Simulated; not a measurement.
# Cs2FeF6Na, PBE: a self-consistent calculation at fixed positions

Program: an electronic-structure code (development build), plane waves with its own PAW datasets. The cell is strained, with displaced atoms. It was generated, and needn't be a real material.

## Input

Lengths are in Å, energies in eV and positions fractional. Keys for the starting density, mixing and convergence are left out.

```yaml
crystal:
  lattice:
    - [-0.000695, 4.370415, 4.348279]
    - [4.350466, 0.014175, 4.333408]
    - [4.343389, 4.348467, 0.021252]
  atoms:
    - { symbol: Cs, position: [0.255521, 0.257762, 0.235384] }
    - { symbol: Cs, position: [0.747004, 0.759943, 0.745819] }
    - { symbol: Fe, position: [0.001735, 0.997614, 0.011907] }
    - { symbol: F, position: [0.774539, 0.230235, 0.218654] }
    - { symbol: F, position: [0.224976, 0.775745, 0.221248] }
    - { symbol: F, position: [0.225619, 0.783124, 0.770626] }
    - { symbol: F, position: [0.778513, 0.227135, 0.778003] }
    - { symbol: F, position: [0.22025, 0.214287, 0.794163] }
    - { symbol: F, position: [0.783203, 0.771755, 0.226445] }
    - { symbol: Na, position: [0.509647, 0.49625, 0.496051] }
kpoints:
  mp_grid: { grid: [4, 4, 4], shift: [0.0, 0.0, 0.0] }
magnetization:
  spin_polarized: false
scf:
  occupations: { method: fermi_dirac }
  lower_state_search: "off"
hamiltonian:
  pseudopotentials: { kind: paw }
  xc: pbe
basis:
  ecutwfc: 420
```

## Result

- Free energy: -22166.6455 eV per cell, -2216.6646 eV per atom (its zero depends on the PAW datasets)
- Energy extrapolated to zero smearing: -22166.5115 eV per cell
- Valence electrons: 85
- k-points at the start of the run: 36
- Spin: not polarised

Electrons near each atom are the smooth valence density's integral over a sphere (radii in Å: Cs 1.40, Fe 1.40, F 0.96, Na 1.40). The spheres may overlap, only waves up to 11 Å⁻¹ are summed, and the values aren't ionic charges.

| Atom | Electrons |
|---|---|
| Cs 1 | 6.72 |
| Cs 2 | 6.72 |
| Fe 3 | 16.40 |
| F 4 | 6.70 |
| F 5 | 6.70 |
| F 6 | 6.68 |
| F 7 | 6.68 |
| F 8 | 6.70 |
| F 9 | 6.70 |
| Na 10 | 8.25 |

Long-wave Fourier components of the smooth valence density, as the integral over the cell of the density times exp(-iG·r), in electrons:

| h k l | d, Å | Re | Im |
|---|---|---|---|
| 1 0 0 | 5.030 | 12.4 | 0.28 |
| 1 1 1 | 5.029 | 12.7 | -0.95 |
| 0 1 0 | 5.007 | 12.5 | 0.01 |
| 0 0 1 | 4.996 | 13.5 | -1.26 |
| 1 0 1 | 4.352 | 23.6 | -2.35 |
| 0 1 1 | 4.347 | 23.5 | -0.71 |
| 1 1 0 | 4.330 | 23.8 | -0.75 |
| 2 1 1 | 3.083 | 14.6 | -0.87 |
| 1 -1 0 | 3.079 | 14.3 | -1.59 |
| 1 1 2 | 3.073 | 14.4 | -2.40 |
| 1 2 1 | 3.070 | 14.5 | -0.83 |
| 1 0 -1 | 3.066 | 14.6 | -0.60 |
| 0 1 -1 | 3.057 | 14.5 | -1.54 |
| 2 0 1 | 2.630 | 2.47 | -0.41 |

This state isn't known to be the ground state. Spin polarisation was switched off, and a magnetic state may lie much lower.
